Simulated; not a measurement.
# Mg4Al4F20, a composed functional: a self-consistent calculation at fixed positions

Program: an electronic-structure code (development build), plane waves with its own PAW datasets. The cell is strained, with displaced atoms. It was generated, and needn't be a real material.

## Input

Lengths are in Å, energies in eV and positions fractional. Keys for the starting density, mixing and convergence are left out.

```yaml
crystal:
  lattice:
    - [-0.05742, -0.011573, 7.031779]
    - [7.223313, -6.024326, 3.466994]
    - [3.567878, 2.926118, -1.792392]
  atoms:
    - { symbol: Mg, position: [0.977854, 0.014813, 0.005165] }
    - { symbol: Mg, position: [0.04639, 0.486684, 0.013332] }
    - { symbol: Mg, position: [0.494706, 0.015911, 0.960745] }
    - { symbol: Mg, position: [0.528216, 0.493838, 0.004524] }
    - { symbol: Al, position: [0.011405, 0.265255, 0.489254] }
    - { symbol: Al, position: [0.011396, 0.741211, 0.506946] }
    - { symbol: Al, position: [0.492299, 0.239336, 0.477818] }
    - { symbol: Al, position: [0.51398, 0.746866, 0.511094] }
    - { symbol: F, position: [0.963858, 0.398009, 0.738374] }
    - { symbol: F, position: [0.993244, 0.861382, 0.767651] }
    - { symbol: F, position: [0.507909, 0.353542, 0.728606] }
    - { symbol: F, position: [0.501522, 0.883099, 0.677386] }
    - { symbol: F, position: [0.988729, 0.12508, 0.274388] }
    - { symbol: F, position: [0.980699, 0.634336, 0.269031] }
    - { symbol: F, position: [0.471998, 0.146634, 0.235126] }
    - { symbol: F, position: [0.503321, 0.6325, 0.270919] }
    - { symbol: F, position: [0.250583, 0.213832, 0.498768] }
    - { symbol: F, position: [0.23837, 0.772781, 0.515971] }
    - { symbol: F, position: [0.7584, 0.251423, 0.499277] }
    - { symbol: F, position: [0.748003, 0.745669, 0.482129] }
    - { symbol: F, position: [0.364228, 0.392447, 0.209244] }
    - { symbol: F, position: [0.370221, 0.884476, 0.251977] }
    - { symbol: F, position: [0.826889, 0.390916, 0.208078] }
    - { symbol: F, position: [0.861585, 0.896743, 0.208618] }
    - { symbol: F, position: [0.136532, 0.112892, 0.793707] }
    - { symbol: F, position: [0.151273, 0.62351, 0.827391] }
    - { symbol: F, position: [0.602295, 0.117173, 0.732924] }
    - { symbol: F, position: [0.657782, 0.58958, 0.799468] }
kpoints:
  mp_grid: { grid: [3, 2, 4], shift: [0.5, 0.5, 0.5] }
magnetization:
  spin_polarized: false
scf:
  occupations: { method: cold, width: 0.1035 }
  lower_state_search: "off"
hamiltonian:
  pseudopotentials: { kind: paw }
  xc:
    exchange: { pbe: { weight: 1.0, kappa: 0.593, mu: 0.1565 } }
    correlation: pbe
basis:
  ecutwfc: 420
```

## Result

- Free energy: -25827.9204 eV per cell, -922.4257 eV per atom (its zero depends on the PAW datasets)
- Energy extrapolated to zero smearing: -25827.9204 eV per cell
- Valence electrons: 192
- k-points at the start of the run: 12
- Spin: not polarised

Electrons near each atom are the smooth valence density's integral over a sphere (radii in Å: Mg 1.40, Al 1.40, F 0.96). The spheres may overlap, only waves up to 11 Å⁻¹ are summed, and the values aren't ionic charges.

| Atom | Electrons |
|---|---|
| Mg 1 | 9.72 |
| Mg 2 | 10.18 |
| Mg 3 | 9.39 |
| Mg 4 | 9.75 |
| Al 5 | 6.28 |
| Al 6 | 6.29 |
| Al 7 | 8.00 |
| Al 8 | 7.16 |
| F 9 | 6.82 |
| F 10 | 6.79 |
| F 11 | 6.81 |
| F 12 | 6.87 |
| F 13 | 6.84 |
| F 14 | 6.83 |
| F 15 | 6.89 |
| F 16 | 6.83 |
| F 17 | 6.91 |
| F 18 | 6.84 |
| F 19 | 6.82 |
| F 20 | 6.88 |
| F 21 | 6.83 |
| F 22 | 6.87 |
| F 23 | 6.87 |
| F 24 | 6.79 |
| F 25 | 6.78 |
| F 26 | 6.82 |
| F 27 | 6.94 |
| F 28 | 6.79 |

Long-wave Fourier components of the smooth valence density, as its integral over the cell times exp(-iG·r), in electrons:

| h k l | d, Å | Re | Im |
|---|---|---|---|
| 0 1 0 | 9.255 | 1.31 | -2.99 |
| 1 1 0 | 6.274 | 0.13 | -0.80 |
| 1 0 0 | 6.039 | -2.02 | 2.55 |
| 1 0 -1 | 4.633 | 4.28 | 0.11 |
| 0 2 0 | 4.627 | 8.68 | -2.59 |
| 1 2 0 | 4.625 | -3.07 | 1.82 |
| 0 0 1 | 4.519 | 7.30 | -0.68 |
| 0 1 1 | 4.401 | -5.40 | -0.28 |
| 1 -1 0 | 4.353 | -0.65 | -8.81 |
| 1 1 -1 | 4.320 | 4.01 | 9.67 |
| 1 -1 -1 | 3.986 | -0.01 | 8.40 |
| 0 1 -1 | 3.789 | -7.37 | -4.66 |
| 0 2 1 | 3.589 | 55.5 | 0.80 |
| 1 2 -1 | 3.452 | 3.04 | 11.1 |

This state isn't known to be the ground state.
